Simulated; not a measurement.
# Tl4MnHo, r2SCAN +U: a self-consistent calculation at fixed positions

Program: an electronic-structure code (development build), plane waves with its own PAW datasets. The cell is a known structure type with other elements put in, then strained and with its atoms displaced. It was generated, and needn't be a real material.

## Input

Lengths are in Å, energies in eV and positions fractional. Keys for the starting density, mixing and convergence are left out.

```yaml
crystal:
  lattice:
    - [0.035255, 4.274277, 4.310597]
    - [4.292984, 0.043198, 4.302654]
    - [4.283075, 4.256425, 0.053107]
  atoms:
    - { symbol: Tl, position: [0.386932, 0.36508, 0.385385] }
    - { symbol: Tl, position: [0.882264, 0.36269, 0.383877] }
    - { symbol: Tl, position: [0.380586, 0.365596, 0.871198] }
    - { symbol: Tl, position: [0.368082, 0.878399, 0.379818] }
    - { symbol: Mn, position: [0.996223, 0.003571, 0.99337] }
    - { symbol: Ho, position: [0.747413, 0.746504, 0.750741] }
kpoints:
  mp_grid: { grid: [4, 4, 4], shift: [0.0, 0.5, 0.0] }
magnetization:
  spin_polarized: false
scf:
  occupations: { method: fermi_dirac }
hamiltonian:
  pseudopotentials: { kind: paw }
  xc: r2scan
  hubbard:
    projectors: all-electron-ortho-atomic
    sites:
      - { species: Ho, l: f, u_eff: 2.22 }
      - { species: Mn, l: d, u_eff: 2.17 }
basis:
  ecutwfc: 500
```

## Result

- Free energy: -61059.6868 eV per cell, -10176.6145 eV per atom (its zero depends on the PAW datasets)
- Energy extrapolated to zero smearing: -61059.5893 eV per cell
- Valence electrons: 88
- k-points at the start of the run: 32
- Spin: not polarised

Electrons near each atom are the smooth valence density's integral over a sphere (radii in Å: Tl 1.40, Mn 1.40, Ho 1.40). The spheres may overlap, only waves up to 11 Å⁻¹ are summed, and the values aren't ionic charges.

| Atom | Electrons |
|---|---|
| Tl 1 | 11.41 |
| Tl 2 | 11.42 |
| Tl 3 | 11.42 |
| Tl 4 | 11.40 |
| Mn 5 | 13.81 |
| Ho 6 | 18.78 |

Eigenvalues of the Hubbard occupation matrices (for one spin):

- Mn 5 3d: 0.05 0.05 0.93 0.93 0.93
- Ho 6 4f: 0.01 0.33 1.00 1.00 1.00 1.00 1.00

Long-wave Fourier components of the smooth valence density, as its integral over the cell times exp(-iG·r), in electrons:

| h k l | d, Å | Re | Im |
|---|---|---|---|
| 1 1 1 | 4.975 | -1.44 | -3.13 |
| 1 0 0 | 4.921 | -1.72 | 3.52 |
| 0 1 0 | 4.908 | -0.15 | 1.15 |
| 0 0 1 | 4.893 | -2.43 | 4.84 |
| 1 1 0 | 4.280 | -3.63 | -0.59 |
| 0 1 1 | 4.270 | -3.92 | 0.02 |
| 1 0 1 | 4.243 | -3.91 | 0.55 |
| 1 2 1 | 3.039 | 23.9 | 2.39 |
| 2 1 1 | 3.035 | 24.1 | 3.28 |
| 1 1 2 | 3.019 | 24.0 | 0.96 |
| 1 0 -1 | 3.007 | 23.9 | 0.87 |
| 1 -1 0 | 3.001 | 23.8 | -0.77 |
| 0 1 -1 | 2.992 | 23.6 | 1.16 |
| 2 2 1 | 2.597 | 17.4 | 20.2 |

This state isn't known to be the ground state.
